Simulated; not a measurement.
# SrFe2Nd2, a composed functional: a self-consistent calculation at fixed positions

Program: an electronic-structure code (development build), plane waves with its own PAW datasets. The cell is a known structure type with other elements put in, at an estimated volume. It was generated, and needn't be a real material.

## Input

Lengths are in Å, energies in eV and positions fractional. Keys for the starting density, mixing and convergence are left out.

```yaml
crystal:
  lattice:
    - [0.0, 4.10161741, 0.0]
    - [4.10161741, 0.0, 0.0]
    - [2.05080821, 2.05080821, -6.46153946]
  atoms:
    - { symbol: Sr, position: [0.0, 0.0, 0.0] }
    - { symbol: Fe, position: [0.25, 0.75, 0.5] }
    - { symbol: Fe, position: [0.75, 0.25, 0.5] }
    - { symbol: Nd, position: [0.36, 0.36, 0.28] }
    - { symbol: Nd, position: [0.64, 0.64, 0.72] }
kpoints:
  mp_grid: { grid: [5, 5, 3], shift: [0.5, 0.5, 0.5] }
magnetization:
  spin_polarized: false
scf:
  occupations: { method: gaussian, width: 0.2448 }
  lower_state_search: "off"
hamiltonian:
  pseudopotentials: { kind: paw }
  xc: { exchange: rpbe, correlation: lda }
basis:
  ecutwfc: 420
```

## Result

- Free energy: -27433.7964 eV per cell, -5486.7593 eV per atom (its zero depends on the PAW datasets)
- Energy extrapolated to zero smearing: -27433.3866 eV per cell
- Valence electrons: 70
- k-points at the start of the run: 24
- Spin: not polarised

Electrons near each atom are the smooth valence density's integral over a sphere (radii in Å: Sr 1.40, Fe 1.40, Nd 1.40). The spheres may overlap, only waves up to 11 Å⁻¹ are summed, and the values aren't ionic charges.

| Atom | Electrons |
|---|---|
| Sr 1 | 8.19 |
| Fe 2 | 16.08 |
| Fe 3 | 16.08 |
| Nd 4 | 12.09 |
| Nd 5 | 12.09 |

Long-wave Fourier components of the smooth valence density, as its integral over the cell times exp(-iG·r), in electrons:

| h k l | d, Å | Re | Im |
|---|---|---|---|
| 0 0 1 | 6.462 | -26.0 | 0.00 |
| 0 1 0 | 3.909 | -5.11 | 0.00 |
| 0 1 1 | 3.909 | -5.11 | 0.00 |
| 1 0 0 | 3.909 | -5.11 | 0.00 |
| 1 0 1 | 3.909 | -5.11 | 0.00 |
| 0 0 2 | 3.231 | 15.8 | 0.00 |
| 0 1 2 | 2.970 | 16.0 | 0.00 |
| 0 1 -1 | 2.970 | 16.0 | 0.00 |
| 1 0 -1 | 2.970 | 16.0 | 0.00 |
| 1 0 2 | 2.970 | 16.0 | 0.00 |
| 1 1 1 | 2.900 | -5.66 | 0.00 |
| 1 -1 0 | 2.900 | -5.66 | 0.00 |
| 1 1 0 | 2.646 | 23.1 | 0.00 |
| 1 1 2 | 2.646 | 23.1 | 0.00 |

This state isn't known to be the ground state.
